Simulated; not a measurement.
# W2Cl4Cu2S2, r2SCAN: a self-consistent calculation at fixed positions

Program: an electronic-structure code (development build), plane waves with its own PAW datasets. The cell is a known structure type with other elements put in, at an estimated volume. It was generated, and needn't be a real material.

## Input

Lengths are in Å, energies in eV and positions fractional. Keys for the starting density, mixing and convergence are left out.

```yaml
crystal:
  lattice:
    - [3.787727, 0.0, 0.0]
    - [1.893863, -6.101018, 0.0]
    - [0.0, 0.0, -8.204356]
  atoms:
    - { symbol: W, position: [0.2997, 0.4006, 0.75] }
    - { symbol: W, position: [0.7003, 0.5994, 0.25] }
    - { symbol: Cl, position: [0.35239, 0.29522, 0.43825] }
    - { symbol: Cl, position: [0.64761, 0.70478, 0.93825] }
    - { symbol: Cl, position: [0.64761, 0.70478, 0.56175] }
    - { symbol: Cl, position: [0.35239, 0.29522, 0.06175] }
    - { symbol: Cu, position: [0.0, 0.0, 0.5] }
    - { symbol: Cu, position: [0.0, 0.0, 0.0] }
    - { symbol: S, position: [0.93727, 0.12546, 0.75] }
    - { symbol: S, position: [0.06273, 0.87454, 0.25] }
kpoints:
  mp_grid: { grid: [5, 3, 3], shift: [0.0, 0.5, 0.0] }
magnetization:
  spin_polarized: false
scf:
  occupations: { method: fermi_dirac }
  lower_state_search: "off"
hamiltonian:
  pseudopotentials: { kind: paw }
  xc: r2scan
basis:
  ecutwfc: 500
```

## Result

- Free energy: -40202.5318 eV per cell, -4020.2532 eV per atom (its zero depends on the PAW datasets)
- Energy extrapolated to zero smearing: -40202.3769 eV per cell
- Valence electrons: 106
- k-points at the start of the run: 16
- Spin: not polarised

Electrons near each atom are the smooth valence density's integral over a sphere (radii in Å: W 1.40, Cl 1.28, Cu 1.40, S 1.32). The spheres may overlap, only waves up to 11 Å⁻¹ are summed, and the values aren't ionic charges.

| Atom | Electrons |
|---|---|
| W 1 | 11.99 |
| W 2 | 11.99 |
| Cl 3 | 6.21 |
| Cl 4 | 6.21 |
| Cl 5 | 6.21 |
| Cl 6 | 6.21 |
| Cu 7 | 18.65 |
| Cu 8 | 18.65 |
| S 9 | 5.56 |
| S 10 | 5.56 |

Long-wave Fourier components of the smooth valence density, as its integral over the cell times exp(-iG·r), in electrons:

| h k l | d, Å | Re | Im |
|---|---|---|---|
| 0 1 0 | 6.101 | 16.8 | 0.00 |
| 0 1 1 | 4.896 | 11.0 | 0.00 |
| 0 1 -1 | 4.896 | -11.0 | 0.00 |
| 0 0 2 | 4.102 | 19.4 | 0.00 |
| 1 0 0 | 3.617 | 21.9 | 0.00 |
| 1 1 0 | 3.617 | 21.9 | 0.00 |
| 0 1 2 | 3.404 | 36.2 | 0.00 |
| 0 1 -2 | 3.404 | 36.2 | 0.00 |
| 1 0 1 | 3.310 | 8.15 | 0.00 |
| 1 0 -1 | 3.310 | -8.15 | 0.00 |
| 1 1 1 | 3.310 | -8.15 | 0.00 |
| 1 1 -1 | 3.310 | 8.15 | 0.00 |
| 0 2 0 | 3.050 | 21.7 | 0.00 |
| 0 2 1 | 2.859 | -5.77 | 0.00 |

This state isn't known to be the ground state.
